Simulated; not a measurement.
# Ni2Ti2Sb2, r2SCAN: a self-consistent calculation at fixed positions

Program: an electronic-structure code (development build), plane waves with its own PAW datasets. The cell is a slab in vacuum. It was generated, and needn't be a real material.

## Input

Lengths are in Å, energies in eV and positions fractional. Keys for the starting density, mixing and convergence are left out.

```yaml
crystal:
  lattice:
    - [4.228081, 0.0, 0.0]
    - [0.000184, 4.389964, 0.0]
    - [0.0, 0.0, 21.5919212]
  atoms:
    - { symbol: Ni, position: [0.153846, 0.852398, 0.39366576] }
    - { symbol: Ni, position: [0.632518, 0.37429, 0.52560901] }
    - { symbol: Ti, position: [0.648384, 0.893727, 0.4799045] }
    - { symbol: Ti, position: [0.089073, 0.382666, 0.60155233] }
    - { symbol: Sb, position: [0.128198, 0.363728, 0.46397442] }
    - { symbol: Sb, position: [0.617456, 0.885902, 0.60633424] }
kpoints:
  mp_grid: { grid: [4, 4, 1], shift: [0.0, 0.5, 0.0] }
magnetization:
  spin_polarized: false
scf:
  occupations: { method: fermi_dirac }
  lower_state_search: "off"
hamiltonian:
  pseudopotentials: { kind: paw }
  xc: r2scan
efield:
  axis: 3
  dipole_correction: true
  amplitude: -0.148
basis:
  ecutwfc: 500
```

## Result

- Free energy: -29696.1610 eV per cell, -4949.3602 eV per atom (its zero depends on the PAW datasets)
- Energy extrapolated to zero smearing: -29696.0490 eV per cell
- Valence electrons: 90
- k-points at the start of the run: 8
- Spin: not polarised

Electrons near each atom are the smooth valence density's integral over a sphere (radii in Å: Ni 1.38, Ti 1.40, Sb 1.40). The spheres may overlap, only waves up to 11 Å⁻¹ are summed, and the values aren't ionic charges.

| Atom | Electrons |
|---|---|
| Ni 1 | 17.27 |
| Ni 2 | 18.09 |
| Ti 3 | 10.81 |
| Ti 4 | 10.55 |
| Sb 5 | 13.29 |
| Sb 6 | 13.18 |

Long-wave Fourier components of the smooth valence density, as its integral over the cell times exp(-iG·r), in electrons:

| h k l | d, Å | Re | Im |
|---|---|---|---|
| 0 0 1 | 21.592 | -79.0 | 3.22 |
| 0 0 2 | 10.796 | 51.3 | -4.20 |
| 0 0 3 | 7.197 | -19.2 | 2.35 |
| 0 0 4 | 5.398 | -4.43 | 1.03 |
| 0 1 0 | 4.390 | -0.03 | -0.19 |
| 0 0 5 | 4.318 | 12.6 | -3.95 |
| 0 1 1 | 4.302 | 9.46 | -2.37 |
| 0 1 -1 | 4.302 | -4.83 | 8.27 |
| 1 0 0 | 4.228 | -0.06 | 0.84 |
| 1 0 1 | 4.149 | -10.8 | -11.6 |
| 1 0 -1 | 4.149 | 14.0 | 5.99 |
| 0 1 2 | 4.067 | -19.5 | -0.74 |
| 0 1 -2 | 4.067 | 3.76 | -18.7 |
| 1 0 2 | 3.937 | 14.4 | 22.2 |

This state isn't known to be the ground state.
